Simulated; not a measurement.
# SrVO3, PBE: a self-consistent calculation at fixed positions

Program: an electronic-structure code (development build), plane waves with its own PAW datasets. The cell matches entry 1512117 of the Crystallography Open Database, at 0.998 times its volume per atom.

## Input

Lengths are in Å, energies in eV and positions fractional. Keys for the starting density, mixing and convergence are left out.

```yaml
crystal:
  lattice:
    - [3.837834, 0.0, 0.0]
    - [0.0, 3.837834, 0.0]
    - [0.0, 0.0, 3.837834]
  atoms:
    - { symbol: Sr, position: [0.5, 0.5, 0.5] }
    - { symbol: V, position: [0.0, 0.0, 0.0] }
    - { symbol: O, position: [0.5, 0.0, 0.0] }
    - { symbol: O, position: [0.0, 0.5, 0.0] }
    - { symbol: O, position: [0.0, 0.0, 0.5] }
kpoints:
  mp_grid: { grid: [5, 5, 5], shift: [0.0, 0.0, 0.0] }
magnetization:
  spin_polarized: false
scf:
  occupations: { method: fermi_dirac }
  lower_state_search: "off"
hamiltonian:
  pseudopotentials: { kind: paw }
  xc: pbe
basis:
  ecutwfc: 420
```

## Result

- Free energy: -8165.2253 eV per cell, -1633.0451 eV per atom (its zero depends on the PAW datasets)
- Energy extrapolated to zero smearing: -8165.1840 eV per cell
- Valence electrons: 41
- k-points at the start of the run: 10
- Spin: not polarised

Electrons near each atom are the smooth valence density's integral over a sphere (radii in Å: Sr 1.40, V 1.40, O 0.95). The spheres may overlap, only waves up to 11 Å⁻¹ are summed, and the values aren't ionic charges.

| Atom | Electrons |
|---|---|
| Sr 1 | 8.10 |
| V 2 | 13.54 |
| O 3 | 5.74 |
| O 4 | 5.74 |
| O 5 | 5.74 |

Long-wave Fourier components of the smooth valence density, as its integral over the cell times exp(-iG·r), in electrons:

| h k l | d, Å | Re | Im |
|---|---|---|---|
| 0 0 1 | 3.838 | 8.63 | 0.00 |
| 0 1 0 | 3.838 | 8.63 | 0.00 |
| 1 0 0 | 3.838 | 8.63 | 0.00 |
| 0 1 1 | 2.714 | 7.48 | 0.00 |
| 0 1 -1 | 2.714 | 7.48 | 0.00 |
| 1 0 1 | 2.714 | 7.48 | 0.00 |
| 1 0 -1 | 2.714 | 7.48 | 0.00 |
| 1 1 0 | 2.714 | 7.48 | 0.00 |
| 1 -1 0 | 2.714 | 7.48 | 0.00 |
| 1 1 1 | 2.216 | -6.96 | 0.00 |
| 1 1 -1 | 2.216 | -6.96 | 0.00 |
| 1 -1 1 | 2.216 | -6.96 | 0.00 |
| 1 -1 -1 | 2.216 | -6.96 | 0.00 |
| 0 0 2 | 1.919 | 16.0 | 0.00 |

This state isn't known to be the ground state.
